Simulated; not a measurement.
# Y2F2BrCl, ωPBEh: a self-consistent calculation at fixed positions

Program: an electronic-structure code (development build), plane waves with its own PAW datasets. The cell is a crystal's, with a point defect. It was generated, and needn't be a real material.

## Input

Lengths are in Å, energies in eV and positions fractional. Keys for the starting density, mixing and convergence are left out.

```yaml
crystal:
  lattice:
    - [4.477684, 0.007042, 0.010805]
    - [-2.232743, 3.87747, -0.018369]
    - [-2.218891, 1.265313, 7.274566]
  atoms:
    - { symbol: "Y", position: [0.174936, 0.707156, 0.747983] }
    - { symbol: "Y", position: [0.733507, 0.230849, 0.279514] }
    - { symbol: F, position: [0.371121, 0.656099, 0.11197] }
    - { symbol: F, position: [0.629586, 0.365812, 0.898658] }
    - { symbol: Br, position: [0.038786, 0.866077, 0.338924] }
    - { symbol: Cl, position: [0.932594, 0.151455, 0.64089] }
kpoints:
  mp_grid: { grid: [3, 3, 2], shift: [0, 0, 0] }
magnetization:
  spin_polarized: false
scf:
  occupations: { method: gaussian, width: 0.0586 }
hamiltonian:
  pseudopotentials: { kind: paw }
  xc: wpbeh
basis:
  ecutwfc: 420
```

## Result

The hybrid ran on the mesh above. Its free energy and density were then corrected to a 5×5×3 mesh, by adding the change that a PBE run showed between the two meshes.

- Free energy: -13188.9926 eV per cell, -2198.1654 eV per atom (its zero depends on the PAW datasets)
- Valence electrons: 50
- k-points at the start of the run: 10
- Spin: not polarised

Electrons near each atom are the smooth valence density's integral over a sphere (radii in Å: Y 1.40, F 0.96, Br 1.40, Cl 1.28). The spheres may overlap, only waves up to 11 Å⁻¹ are summed, and the values aren't ionic charges.

| Atom | Electrons |
|---|---|
| Y 1 | 8.80 |
| Y 2 | 8.95 |
| F 3 | 6.69 |
| F 4 | 6.69 |
| Br 5 | 6.42 |
| Cl 6 | 6.45 |

Long-wave Fourier components of the smooth valence density, as its integral over the cell times exp(-iG·r), in electrons:

| h k l | d, Å | Re | Im |
|---|---|---|---|
| 0 0 1 | 7.284 | 1.58 | -0.52 |
| 0 1 0 | 3.826 | -3.18 | -0.39 |
| 1 0 0 | 3.825 | 1.92 | 1.67 |
| 1 -1 -1 | 3.809 | -4.23 | -0.99 |
| 1 -1 0 | 3.659 | -11.6 | -0.39 |
| 1 0 -1 | 3.659 | -15.1 | -5.27 |
| 0 1 1 | 3.649 | -9.88 | -0.85 |
| 0 0 2 | 3.642 | -12.0 | 1.07 |
| 0 1 -1 | 3.174 | -7.20 | 4.37 |
| 1 0 1 | 3.167 | -6.53 | 2.01 |
| 1 -1 -2 | 3.148 | -7.49 | 1.32 |
| 1 -1 1 | 2.910 | 1.75 | -1.15 |
| 1 0 -2 | 2.902 | 2.38 | 1.16 |
| 0 1 2 | 2.892 | 3.83 | -1.38 |

This state isn't known to be the ground state.
